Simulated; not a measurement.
# Br6Ir2, PBE: a self-consistent calculation at fixed positions

Program: an electronic-structure code (development build), plane waves with its own PAW datasets. The cell is strained, with displaced atoms. It was generated, and needn't be a real material.

## Input

Lengths are in Å, energies in eV and positions fractional. Keys for the starting density, mixing and convergence are left out.

```yaml
crystal:
  lattice:
    - [6.291316, -0.113066, 0.041594]
    - [3.244187, -5.663664, -0.035687]
    - [1.99024, -0.098267, -6.05532]
  atoms:
    - { symbol: Br, position: [0.428308, 0.655009, 0.237225] }
    - { symbol: Br, position: [0.881292, 0.684606, 0.773661] }
    - { symbol: Br, position: [0.563122, 0.354844, 0.758212] }
    - { symbol: Br, position: [0.092079, 0.325737, 0.245499] }
    - { symbol: Ir, position: [0.166646, 0.662569, 0.000222] }
    - { symbol: Ir, position: [0.794811, 0.365342, 0.97622] }
    - { symbol: Br, position: [0.217921, 0.003684, 0.780842] }
    - { symbol: Br, position: [0.814547, 0.969291, 0.21622] }
kpoints:
  mp_grid: { grid: [4, 3, 3], shift: [0.0, 0.5, 0.5] }
magnetization:
  spin_polarized: false
scf:
  occupations: { method: fermi_dirac }
  lower_state_search: "off"
hamiltonian:
  pseudopotentials: { kind: paw }
  xc: pbe
basis:
  ecutwfc: 420
```

## Result

- Free energy: -40570.7394 eV per cell, -5071.3424 eV per atom (its zero depends on the PAW datasets)
- Energy extrapolated to zero smearing: -40570.7359 eV per cell
- Valence electrons: 76
- k-points at the start of the run: 19
- Spin: not polarised

Electrons near each atom are the smooth valence density's integral over a sphere (radii in Å: Br 1.40, Ir 1.40). The spheres may overlap, only waves up to 11 Å⁻¹ are summed, and the values aren't ionic charges.

| Atom | Electrons |
|---|---|
| Br 1 | 6.15 |
| Br 2 | 6.11 |
| Br 3 | 6.26 |
| Br 4 | 6.01 |
| Ir 5 | 16.01 |
| Ir 6 | 15.95 |
| Br 7 | 6.09 |
| Br 8 | 6.22 |

Long-wave Fourier components of the smooth valence density, as the integral over the cell of the density times exp(-iG·r), in electrons:

| h k l | d, Å | Re | Im |
|---|---|---|---|
| 0 0 1 | 6.067 | 33.2 | 2.08 |
| 0 1 0 | 5.604 | -17.2 | 2.72 |
| 1 1 0 | 5.343 | 15.9 | -0.10 |
| 1 0 0 | 5.222 | 12.6 | 1.41 |
| 1 1 1 | 4.726 | 15.5 | 1.63 |
| 1 0 1 | 4.582 | 8.03 | 0.44 |
| 0 1 1 | 4.160 | -12.1 | 1.05 |
| 0 1 -1 | 4.075 | -15.0 | 3.22 |
| 1 1 -1 | 3.544 | 9.88 | -0.04 |
| 1 0 -1 | 3.535 | 11.4 | 1.94 |
| 1 2 0 | 3.209 | -21.3 | 1.20 |
| 1 -1 0 | 3.131 | -14.7 | -4.40 |
| 2 1 1 | 3.085 | 21.9 | 4.36 |
| 1 2 1 | 3.077 | -2.89 | -0.28 |

This state isn't known to be the ground state.
